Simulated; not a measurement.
# Zn3Tm, r2SCAN +U: a self-consistent calculation at fixed positions

Program: an electronic-structure code (development build), plane waves with its own PAW datasets. The cell is a known structure type with other elements put in, then strained and with its atoms displaced. It was generated, and needn't be a real material.

## Input

Lengths are in Å, energies in eV and positions fractional. Keys for the starting density, mixing and convergence are left out.

```yaml
crystal:
  lattice:
    - [3.851947, -0.030453, -0.013884]
    - [-0.030453, 3.940076, 0.017361]
    - [-0.013884, 0.017361, 3.821906]
  symmetry: { detect: false, time_reversal: true }
  atoms:
    - { symbol: Zn, position: [0.006168, 0.54856, 0.526972] }
    - { symbol: Zn, position: [0.515412, 0.036691, 0.520206] }
    - { symbol: Zn, position: [0.47275, 0.474805, 0.933292] }
    - { symbol: Tm, position: [0.988545, 0.998902, 0.019634] }
kpoints:
  mp_grid: { grid: [5, 5, 5], shift: [0.5, 0.0, 0.0] }
magnetization:
  spin_polarized: false
scf:
  occupations: { method: fermi_dirac }
hamiltonian:
  pseudopotentials: { kind: paw }
  xc: r2scan
  hubbard:
    projectors: all-electron-ortho-atomic
    sites: [{ species: Tm, l: f, u: 4.13, j: 0.65 }]
basis:
  ecutwfc: 500
```

## Result

- Free energy: -22896.4957 eV per cell, -5724.1239 eV per atom (its zero depends on the PAW datasets)
- Energy extrapolated to zero smearing: -22896.4126 eV per cell
- Valence electrons: 59
- k-points at the start of the run: 63
- Spin: not polarised

Electrons near each atom are the smooth valence density's integral over a sphere (radii in Å: Zn 1.40, Tm 1.40). The spheres may overlap, only waves up to 11 Å⁻¹ are summed, and the values aren't ionic charges.

| Atom | Electrons |
|---|---|
| Zn 1 | 11.70 |
| Zn 2 | 11.70 |
| Zn 3 | 11.70 |
| Tm 4 | 21.35 |

Eigenvalues of the Hubbard occupation matrices (for one spin):

- Tm 4 4f: 0.36 0.99 0.99 0.99 1.00 1.00 1.00

Long-wave Fourier components of the smooth valence density, as its integral over the cell times exp(-iG·r), in electrons:

| h k l | d, Å | Re | Im |
|---|---|---|---|
| 0 1 0 | 3.940 | 8.79 | -0.70 |
| 1 0 0 | 3.852 | 8.54 | 0.22 |
| 0 0 1 | 3.822 | 7.61 | 4.50 |
| 1 -1 0 | 2.776 | 7.27 | -2.13 |
| 0 1 1 | 2.755 | 7.73 | -7.01 |
| 1 1 0 | 2.733 | 7.30 | 9.08 |
| 0 1 -1 | 2.731 | 6.96 | 3.69 |
| 1 0 -1 | 2.723 | 6.87 | 4.01 |
| 1 0 1 | 2.703 | 8.13 | -5.30 |
| 1 -1 -1 | 2.258 | 32.2 | 4.42 |
| 1 -1 1 | 2.234 | 32.9 | 2.85 |
| 1 1 1 | 2.224 | 30.0 | -2.31 |
| 1 1 -1 | 2.222 | 32.9 | -0.60 |
| 0 2 0 | 1.970 | 28.1 | -4.25 |

This state isn't known to be the ground state.
